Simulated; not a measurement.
# VCo, PBE: a self-consistent calculation at fixed positions

Program: an electronic-structure code (development build), plane waves with its own PAW datasets. The cell is a known structure type with other elements put in, at an estimated volume. It was generated, and needn't be a real material.

## Input

Lengths are in Å, energies in eV and positions fractional. Keys for the starting density, mixing and convergence are left out.

```yaml
crystal:
  lattice:
    - [2.849288, 0.0, 0.0]
    - [0.0, 2.849288, 0.0]
    - [0.0, 0.0, 3.025433]
  atoms:
    - { symbol: V, position: [0.5, 0.5, 0.5] }
    - { symbol: Co, position: [0.0, 0.0, 0.0] }
kpoints:
  mp_grid: { grid: [6, 6, 6], shift: [0.5, 0.5, 0.0] }
magnetization:
  spin_polarized: false
scf:
  occupations: { method: fermi_dirac, width: 0.0739 }
  lower_state_search: "off"
hamiltonian:
  pseudopotentials: { kind: paw }
  xc: pbe
basis:
  ecutwfc: 420
```

## Result

- Free energy: -8038.6162 eV per cell, -4019.3081 eV per atom (its zero depends on the PAW datasets)
- Energy extrapolated to zero smearing: -8038.5704 eV per cell
- Valence electrons: 30
- k-points at the start of the run: 24
- Spin: not polarised

Electrons near each atom are the smooth valence density's integral over a sphere (radii in Å: V 1.40, Co 1.39). The spheres may overlap, only waves up to 11 Å⁻¹ are summed, and the values aren't ionic charges.

| Atom | Electrons |
|---|---|
| V 1 | 12.47 |
| Co 2 | 16.96 |

Long-wave Fourier components of the smooth valence density, as the integral over the cell of the density times exp(-iG·r), in electrons:

| h k l | d, Å | Re | Im |
|---|---|---|---|
| 0 0 1 | 3.025 | 4.28 | 0.00 |
| 0 1 0 | 2.849 | 4.28 | 0.00 |
| 1 0 0 | 2.849 | 4.28 | 0.00 |
| 0 1 1 | 2.074 | 15.7 | 0.00 |
| 0 1 -1 | 2.074 | 15.7 | 0.00 |
| 1 0 1 | 2.074 | 15.7 | 0.00 |
| 1 0 -1 | 2.074 | 15.7 | 0.00 |
| 1 1 0 | 2.015 | 15.3 | 0.00 |
| 1 -1 0 | 2.015 | 15.3 | 0.00 |
| 1 1 1 | 1.677 | 3.52 | 0.00 |
| 1 1 -1 | 1.677 | 3.52 | 0.00 |
| 1 -1 1 | 1.677 | 3.52 | 0.00 |
| 1 -1 -1 | 1.677 | 3.52 | 0.00 |
| 0 0 2 | 1.513 | 10.9 | 0.00 |

This state isn't known to be the ground state. Spin polarisation was switched off, and a magnetic state may lie much lower.
